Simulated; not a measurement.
# H2Y2Cs, Hartree-Fock: a self-consistent calculation at fixed positions

Program: an electronic-structure code (development build), plane waves with its own PAW datasets. The cell is a known structure type with other elements put in, at an estimated volume. It was generated, and needn't be a real material.

## Input

Lengths are in Å, energies in eV and positions fractional. Keys for the starting density, mixing and convergence are left out.

```yaml
crystal:
  lattice:
    - [2.066683, 3.579597, 0.0]
    - [-2.066683, 3.579597, 0.0]
    - [0.0, 0.0, 6.781112]
  atoms:
    - { symbol: H, position: [0.3333, 0.3334, 0.607] }
    - { symbol: H, position: [0.6667, 0.6666, 0.393] }
    - { symbol: "Y", position: [0.3333, 0.3334, 0.2265] }
    - { symbol: "Y", position: [0.6667, 0.6666, 0.7735] }
    - { symbol: Cs, position: [0.0, 0.0, 0.0] }
kpoints:
  mp_grid: { grid: [3, 3, 2], shift: [0, 0, 0] }
magnetization:
  spin_polarized: false
scf:
  occupations: { method: fermi_dirac, width: 0.029 }
hamiltonian:
  pseudopotentials: { kind: paw }
  xc: hf
basis:
  ecutwfc: 420
```

## Result

The hybrid ran on the mesh above. Its free energy and density were then corrected to a 5×5×3 mesh, by adding the change that a PBE run showed between the two meshes.

- Free energy: -13236.6972 eV per cell, -2647.3394 eV per atom (its zero depends on the PAW datasets)
- Valence electrons: 33
- k-points at the start of the run: 8
- Spin: not polarised

Electrons near each atom are the smooth valence density's integral over a sphere (radii in Å: H 0.66, Y 1.40, Cs 1.40). The spheres may overlap, only waves up to 11 Å⁻¹ are summed, and the values aren't ionic charges.

| Atom | Electrons |
|---|---|
| H 1 | 0.61 |
| H 2 | 0.61 |
| Y 3 | 8.89 |
| Y 4 | 8.89 |
| Cs 5 | 7.15 |

Long-wave Fourier components of the smooth valence density, as its integral over the cell times exp(-iG·r), in electrons:

| h k l | d, Å | Re | Im |
|---|---|---|---|
| 0 0 1 | 6.781 | 8.28 | 0.00 |
| 0 1 0 | 3.580 | -3.22 | 0.00 |
| 1 0 0 | 3.580 | -3.18 | 0.00 |
| 1 1 0 | 3.580 | -3.18 | 0.00 |
| 0 0 2 | 3.391 | -6.94 | 0.00 |
| 0 1 1 | 3.166 | -5.60 | 0.00 |
| 0 1 -1 | 3.166 | 11.2 | 0.00 |
| 1 0 1 | 3.166 | -5.61 | 0.00 |
| 1 0 -1 | 3.166 | 11.2 | 0.00 |
| 1 1 1 | 3.166 | 11.2 | 0.00 |
| 1 1 -1 | 3.166 | -5.61 | 0.00 |
| 0 1 2 | 2.462 | 2.24 | 0.00 |
| 0 1 -2 | 2.462 | 8.38 | 0.00 |
| 1 0 2 | 2.462 | 2.28 | 0.00 |

This state isn't known to be the ground state.
